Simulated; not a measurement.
# Ti4C4, r2SCAN: a self-consistent calculation at fixed positions

Program: an electronic-structure code (development build), plane waves with its own PAW datasets. The cell is a known structure type with other elements put in, then strained and with its atoms displaced. It was generated, and needn't be a real material.

## Input

Lengths are in Å, energies in eV and positions fractional. Keys for the starting density, mixing and convergence are left out.

```yaml
crystal:
  lattice:
    - [3.185963, -0.011733, 0.089862]
    - [-0.021054, 6.042666, -0.198763]
    - [0.123517, -0.152257, 4.726909]
  atoms:
    - { symbol: Ti, position: [0.002809, 0.49594, 0.993936] }
    - { symbol: Ti, position: [0.479975, 0.503519, 0.502461] }
    - { symbol: C, position: [0.992538, 0.768175, 0.632809] }
    - { symbol: C, position: [0.999937, 0.232919, 0.610031] }
    - { symbol: C, position: [0.506897, 0.290987, 0.08541] }
    - { symbol: C, position: [0.504464, 0.722716, 0.075165] }
    - { symbol: Ti, position: [0.504315, 0.997128, 0.502297] }
    - { symbol: Ti, position: [0.996305, 0.99021, 0.986537] }
kpoints:
  mp_grid: { grid: [6, 3, 4], shift: [0.0, 0.0, 0.5] }
magnetization:
  spin_polarized: false
scf:
  occupations: { method: fermi_dirac, width: 0.0357 }
  lower_state_search: "off"
hamiltonian:
  pseudopotentials: { kind: paw }
  xc: r2scan
basis:
  ecutwfc: 500
```

## Result

- Free energy: -11023.6601 eV per cell, -1377.9575 eV per atom (its zero depends on the PAW datasets)
- Energy extrapolated to zero smearing: -11023.6515 eV per cell
- Valence electrons: 64
- k-points at the start of the run: 36
- Spin: not polarised

Electrons near each atom are the smooth valence density's integral over a sphere (radii in Å: Ti 1.40, C 1.06). The spheres may overlap, only waves up to 11 Å⁻¹ are summed, and the values aren't ionic charges.

| Atom | Electrons |
|---|---|
| Ti 1 | 11.55 |
| Ti 2 | 11.02 |
| C 3 | 3.76 |
| C 4 | 3.70 |
| C 5 | 3.70 |
| C 6 | 3.70 |
| Ti 7 | 11.18 |
| Ti 8 | 11.14 |

Long-wave Fourier components of the smooth valence density, as its integral over the cell times exp(-iG·r), in electrons:

| h k l | d, Å | Re | Im |
|---|---|---|---|
| 0 1 0 | 6.033 | -0.74 | 0.84 |
| 0 0 1 | 4.714 | 1.01 | 2.84 |
| 0 1 -1 | 3.837 | -1.17 | -1.09 |
| 0 1 1 | 3.603 | -2.09 | 1.81 |
| 1 0 0 | 3.183 | 0.10 | -0.41 |
| 0 2 0 | 3.017 | 19.8 | 1.64 |
| 1 -1 0 | 2.820 | 1.46 | 1.38 |
| 1 1 0 | 2.810 | 1.32 | 1.28 |
| 1 0 1 | 2.706 | 19.9 | 6.42 |
| 0 2 -1 | 2.619 | -0.36 | 1.37 |
| 1 0 -1 | 2.574 | 19.0 | -4.57 |
| 1 -1 1 | 2.508 | 0.45 | -1.03 |
| 0 2 1 | 2.469 | -0.25 | 1.55 |
| 1 1 1 | 2.432 | 0.24 | -0.05 |

This state isn't known to be the ground state.
